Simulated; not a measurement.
# Ta5Sb4, PBE: a self-consistent calculation at fixed positions

Program: an electronic-structure code (development build), plane waves with its own PAW datasets. The cell is strained, with displaced atoms. It was generated, and needn't be a real material.

## Input

Lengths are in Å, energies in eV and positions fractional. Keys for the starting density, mixing and convergence are left out.

```yaml
crystal:
  lattice:
    - [0.057772, -0.002182, 3.576352]
    - [5.089973, -5.231075, 1.874792]
    - [5.210661, 5.409534, -1.707866]
  atoms:
    - { symbol: Ta, position: [0.029017, 0.9866, 0.001729] }
    - { symbol: Ta, position: [0.31927, 0.066401, 0.693671] }
    - { symbol: Ta, position: [0.36093, 0.317585, 0.049527] }
    - { symbol: Ta, position: [0.709085, 0.938661, 0.31647] }
    - { symbol: Ta, position: [0.606309, 0.673553, 0.938308] }
    - { symbol: Sb, position: [0.09499, 0.235335, 0.35256] }
    - { symbol: Sb, position: [0.325242, 0.64956, 0.24749] }
    - { symbol: Sb, position: [0.915945, 0.751163, 0.649751] }
    - { symbol: Sb, position: [0.713088, 0.341604, 0.759432] }
kpoints:
  mp_grid: { grid: [5, 3, 3], shift: [0.0, 0.5, 0.5] }
magnetization:
  spin_polarized: false
scf:
  occupations: { method: fermi_dirac }
  lower_state_search: "off"
hamiltonian:
  pseudopotentials: { kind: paw }
  xc: pbe
basis:
  ecutwfc: 420
```

## Result

- Free energy: -75600.0126 eV per cell, -8400.0014 eV per atom (its zero depends on the PAW datasets)
- Energy extrapolated to zero smearing: -75599.9560 eV per cell
- Valence electrons: 125
- k-points at the start of the run: 23
- Spin: not polarised

Electrons near each atom are the smooth valence density's integral over a sphere (radii in Å: Ta 1.40, Sb 1.40). The spheres may overlap, only waves up to 11 Å⁻¹ are summed, and the values aren't ionic charges.

| Atom | Electrons |
|---|---|
| Ta 1 | 11.18 |
| Ta 2 | 11.20 |
| Ta 3 | 11.12 |
| Ta 4 | 11.18 |
| Ta 5 | 11.18 |
| Sb 6 | 13.27 |
| Sb 7 | 13.31 |
| Sb 8 | 13.25 |
| Sb 9 | 13.42 |

Long-wave Fourier components of the smooth valence density, as its integral over the cell times exp(-iG·r), in electrons:

| h k l | d, Å | Re | Im |
|---|---|---|---|
| 0 0 1 | 7.525 | 9.39 | 1.08 |
| 0 1 0 | 7.272 | 8.50 | -0.02 |
| 0 1 -1 | 5.317 | -8.15 | 0.69 |
| 0 1 1 | 5.146 | -4.75 | -0.82 |
| 0 0 2 | 3.762 | -17.9 | 2.57 |
| 0 2 0 | 3.636 | -18.4 | -1.70 |
| 1 1 0 | 3.411 | 1.86 | -2.13 |
| 1 1 -1 | 3.391 | 7.11 | -0.50 |
| 0 1 -2 | 3.387 | -3.78 | -0.02 |
| 1 0 0 | 3.386 | 1.38 | -1.78 |
| 1 0 -1 | 3.344 | 6.17 | -2.76 |
| 0 2 -1 | 3.317 | 11.7 | 3.67 |
| 0 1 2 | 3.298 | 10.6 | 0.48 |
| 0 2 1 | 3.233 | 0.27 | 0.46 |

This state isn't known to be the ground state.
